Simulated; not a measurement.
# I3HLi6, PBE with spin-orbit coupling: a self-consistent calculation at fixed positions

Program: an electronic-structure code (development build), plane waves with its own PAW datasets. The cell is a known structure type with other elements put in, at an estimated volume. It was generated, and needn't be a real material.

## Input

Lengths are in Å, energies in eV and positions fractional. Keys for the starting density, mixing and convergence are left out.

```yaml
crystal:
  lattice:
    - [0.0, 4.7452, 4.7452]
    - [4.7452, 0.0, 4.7452]
    - [4.7452, 4.7452, 0.0]
  atoms:
    - { symbol: I, position: [0.0, 0.0, 0.0] }
    - { symbol: I, position: [0.25, 0.25, 0.25] }
    - { symbol: I, position: [0.75, 0.75, 0.75] }
    - { symbol: H, position: [0.5, 0.5, 0.5] }
    - { symbol: Li, position: [0.6779, 0.3221, 0.6779] }
    - { symbol: Li, position: [0.6779, 0.3221, 0.3221] }
    - { symbol: Li, position: [0.3221, 0.6779, 0.3221] }
    - { symbol: Li, position: [0.3221, 0.6779, 0.6779] }
    - { symbol: Li, position: [0.6779, 0.6779, 0.3221] }
    - { symbol: Li, position: [0.3221, 0.3221, 0.6779] }
kpoints:
  mp_grid: { grid: [4, 4, 4], shift: [0.0, 0.0, 0.0] }
magnetization:
  noncollinear: true
  spin_orbit: true
scf:
  occupations: { method: fermi_dirac }
hamiltonian:
  pseudopotentials: { kind: paw_fr }
  xc: pbe
basis:
  ecutwfc: 420
```

## Result

- Free energy: -23794.5844 eV per cell, -2379.4584 eV per atom (its zero depends on the PAW datasets)
- Energy extrapolated to zero smearing: -23794.5148 eV per cell
- Valence electrons: 70
- k-points at the start of the run: 8
- Spin: spinor wavefunctions, with every site's spin moment under 0.01 μB

Electrons near each atom are the smooth valence density's integral over a sphere (radii in Å: I 1.40, H 0.66, Li 1.40). The spheres may overlap, only waves up to 11 Å⁻¹ are summed, and the values aren't ionic charges.

| Atom | Electrons |
|---|---|
| I 1 | 15.13 |
| I 2 | 15.01 |
| I 3 | 15.01 |
| H 4 | 0.76 |
| Li 5 | 2.77 |
| Li 6 | 2.77 |
| Li 7 | 2.77 |
| Li 8 | 2.77 |
| Li 9 | 2.77 |
| Li 10 | 2.77 |

Long-wave Fourier components of the smooth valence density, as its integral over the cell times exp(-iG·r), in electrons:

| h k l | d, Å | Re | Im |
|---|---|---|---|
| 0 0 1 | 5.479 | 7.00 | 0.00 |
| 0 1 0 | 5.479 | 7.00 | 0.00 |
| 1 0 0 | 5.479 | 7.00 | 0.00 |
| 1 1 1 | 5.479 | 7.00 | 0.00 |
| 0 1 1 | 4.745 | -6.22 | 0.00 |
| 1 0 1 | 4.745 | -6.22 | 0.00 |
| 1 1 0 | 4.745 | -6.22 | 0.00 |
| 0 1 -1 | 3.355 | 33.3 | 0.00 |
| 1 0 -1 | 3.355 | 33.3 | 0.00 |
| 1 1 2 | 3.355 | 33.3 | 0.00 |
| 1 2 1 | 3.355 | 33.3 | 0.00 |
| 1 -1 0 | 3.355 | 33.3 | 0.00 |
| 2 1 1 | 3.355 | 33.3 | 0.00 |
| 0 1 2 | 2.861 | 9.27 | 0.00 |

This state isn't known to be the ground state.
